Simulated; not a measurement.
# Nd2Ni10, r2SCAN: a self-consistent calculation at fixed positions

Program: an electronic-structure code (development build), plane waves with its own PAW datasets. The cell matches entry 1539222 of the Crystallography Open Database, at 0.969 times its volume per atom.

## Input

Lengths are in Å, energies in eV and positions fractional. Keys for the starting density, mixing and convergence are left out.

```yaml
crystal:
  lattice:
    - [4.87520094, 0.0, 0.0]
    - [-2.43760047, 4.22204674, 0.0]
    - [0.0, 0.0, 7.83238739]
  atoms:
    - { symbol: Nd, position: [0.0, 0.0, 0.0], spin: 3.0 }
    - { symbol: Nd, position: [0.0, 0.0, 0.5], spin: 3.0 }
    - { symbol: Ni, position: [0.5, 0.0, 0.25], spin: 2.0 }
    - { symbol: Ni, position: [0.5, 0.0, 0.75], spin: 2.0 }
    - { symbol: Ni, position: [0.5, 0.5, 0.25], spin: 2.0 }
    - { symbol: Ni, position: [0.5, 0.5, 0.75], spin: 2.0 }
    - { symbol: Ni, position: [0.0, 0.5, 0.25], spin: 2.0 }
    - { symbol: Ni, position: [0.0, 0.5, 0.75], spin: 2.0 }
    - { symbol: Ni, position: [0.3333, 0.6667, 0.0], spin: 2.0 }
    - { symbol: Ni, position: [0.3333, 0.6667, 0.5], spin: 2.0 }
    - { symbol: Ni, position: [0.6666, 0.3333, 0.0], spin: 2.0 }
    - { symbol: Ni, position: [0.6666, 0.3333, 0.5], spin: 2.0 }
kpoints:
  mp_grid: { grid: [4, 4, 3], shift: [0.0, 0.0, 0.5] }
magnetization:
  spin_polarized: true
scf:
  occupations: { method: fermi_dirac, width: 0.0102 }
hamiltonian:
  pseudopotentials: { kind: paw }
  xc: r2scan
basis:
  ecutwfc: 500
```

## Result

- Free energy: -73146.3159 eV per cell, -6095.5263 eV per atom (its zero depends on the PAW datasets)
- Energy extrapolated to zero smearing: -73146.3143 eV per cell
- Valence electrons: 208
- k-points at the start of the run: 26 (the crystal's symmetry wasn't imposed)
- Spin: collinear

Electrons near each atom are the smooth valence density's integral over a sphere (radii in Å: Nd 1.40, Ni 1.38). The spheres may overlap, only waves up to 11 Å⁻¹ are summed, and the values aren't ionic charges. The spin moments are the program's own, from other spheres that don't overlap.

| Atom | Electrons | Spin moment, μB |
|---|---|---|
| Nd 1 | 11.68 | 2.92 |
| Nd 2 | 11.67 | 2.92 |
| Ni 3 | 18.01 | 0.41 |
| Ni 4 | 18.01 | 0.41 |
| Ni 5 | 18.01 | 0.41 |
| Ni 6 | 18.01 | 0.41 |
| Ni 7 | 18.01 | 0.41 |
| Ni 8 | 18.01 | 0.41 |
| Ni 9 | 18.01 | 0.31 |
| Ni 10 | 18.01 | 0.30 |
| Ni 11 | 18.01 | 0.31 |
| Ni 12 | 18.01 | 0.30 |

Long-wave Fourier components of the smooth valence density, as its integral over the cell times exp(-iG·r), in electrons:

| h k l | d, Å | Re | Im |
|---|---|---|---|
| 1 0 0 | 4.222 | -43.7 | -0.01 |
| 1 -1 0 | 4.222 | -43.7 | -0.01 |
| 0 1 0 | 4.222 | -43.7 | 0.00 |
| 0 0 2 | 3.916 | -12.9 | 0.00 |
| 1 0 2 | 2.871 | 12.3 | -0.01 |
| 1 0 -2 | 2.871 | 12.3 | -0.01 |
| 1 -1 2 | 2.871 | 12.3 | -0.01 |
| 1 -1 -2 | 2.871 | 12.3 | -0.01 |
| 0 1 2 | 2.871 | 12.4 | 0.00 |
| 0 1 -2 | 2.871 | 12.4 | 0.00 |
| 2 -1 0 | 2.438 | 33.6 | 0.03 |
| 1 1 0 | 2.438 | 33.6 | 0.02 |
| 1 -2 0 | 2.438 | 33.6 | 0.02 |
| 2 0 0 | 2.111 | 50.8 | -0.01 |

This state isn't known to be the ground state. An open f shell has many self-consistent states, and a run often ends in a higher one.
